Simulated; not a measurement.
# Cu2O2S2La2, PBE: a self-consistent calculation at fixed positions

Program: an electronic-structure code (development build), plane waves with its own PAW datasets. The cell is a known structure type with other elements put in, then strained and with its atoms displaced. It was generated, and needn't be a real material.

## Input

Lengths are in Å, energies in eV and positions fractional. Keys for the starting density, mixing and convergence are left out.

```yaml
crystal:
  lattice:
    - [3.80935, 0.03057, -0.018953]
    - [0.03057, 3.73367, -0.045538]
    - [-0.042301, -0.101634, 8.642831]
  atoms:
    - { symbol: Cu, position: [0.715187, 0.282375, 0.50275] }
    - { symbol: Cu, position: [0.199324, 0.750077, 0.50751] }
    - { symbol: O, position: [0.772513, 0.267248, 0.994536] }
    - { symbol: O, position: [0.227217, 0.736123, 0.006274] }
    - { symbol: S, position: [0.190681, 0.224176, 0.681877] }
    - { symbol: S, position: [0.743069, 0.764465, 0.320445] }
    - { symbol: La, position: [0.216835, 0.263451, 0.136853] }
    - { symbol: La, position: [0.748842, 0.733459, 0.833863] }
kpoints:
  mp_grid: { grid: [5, 5, 2], shift: [0.0, 0.0, 0.0] }
magnetization:
  spin_polarized: false
scf:
  occupations: { method: fermi_dirac }
  lower_state_search: "off"
hamiltonian:
  pseudopotentials: { kind: paw }
  xc: pbe
basis:
  ecutwfc: 420
```

## Result

- Free energy: -28699.2459 eV per cell, -3587.4057 eV per atom (its zero depends on the PAW datasets)
- Energy extrapolated to zero smearing: -28699.2459 eV per cell
- Valence electrons: 84
- k-points at the start of the run: 26
- Spin: not polarised

Electrons near each atom are the smooth valence density's integral over a sphere (radii in Å: Cu 1.40, O 0.95, S 1.32, La 1.40). The spheres may overlap, only waves up to 11 Å⁻¹ are summed, and the values aren't ionic charges.

| Atom | Electrons |
|---|---|
| Cu 1 | 18.67 |
| Cu 2 | 18.73 |
| O 3 | 5.81 |
| O 4 | 5.80 |
| S 5 | 5.56 |
| S 6 | 5.45 |
| La 7 | 8.66 |
| La 8 | 8.42 |

Long-wave Fourier components of the smooth valence density, as the integral over the cell of the density times exp(-iG·r), in electrons:

| h k l | d, Å | Re | Im |
|---|---|---|---|
| 0 0 1 | 8.641 | -18.4 | 2.16 |
| 0 0 2 | 4.320 | 34.1 | -2.91 |
| 1 0 0 | 3.809 | 5.32 | 0.77 |
| 0 1 0 | 3.732 | -4.35 | 0.34 |
| 1 0 -1 | 3.498 | 2.55 | -1.88 |
| 1 0 1 | 3.473 | -2.23 | -0.72 |
| 0 1 -1 | 3.457 | 3.67 | -1.17 |
| 0 1 1 | 3.397 | -1.07 | -1.09 |
| 0 0 3 | 2.880 | -21.9 | 0.61 |
| 1 0 -2 | 2.871 | 14.0 | 0.96 |
| 0 1 -2 | 2.858 | 5.18 | -0.93 |
| 1 0 2 | 2.844 | -9.82 | -2.72 |
| 0 1 2 | 2.792 | -12.4 | -0.95 |
| 1 1 0 | 2.688 | 24.6 | 2.66 |

This state isn't known to be the ground state.
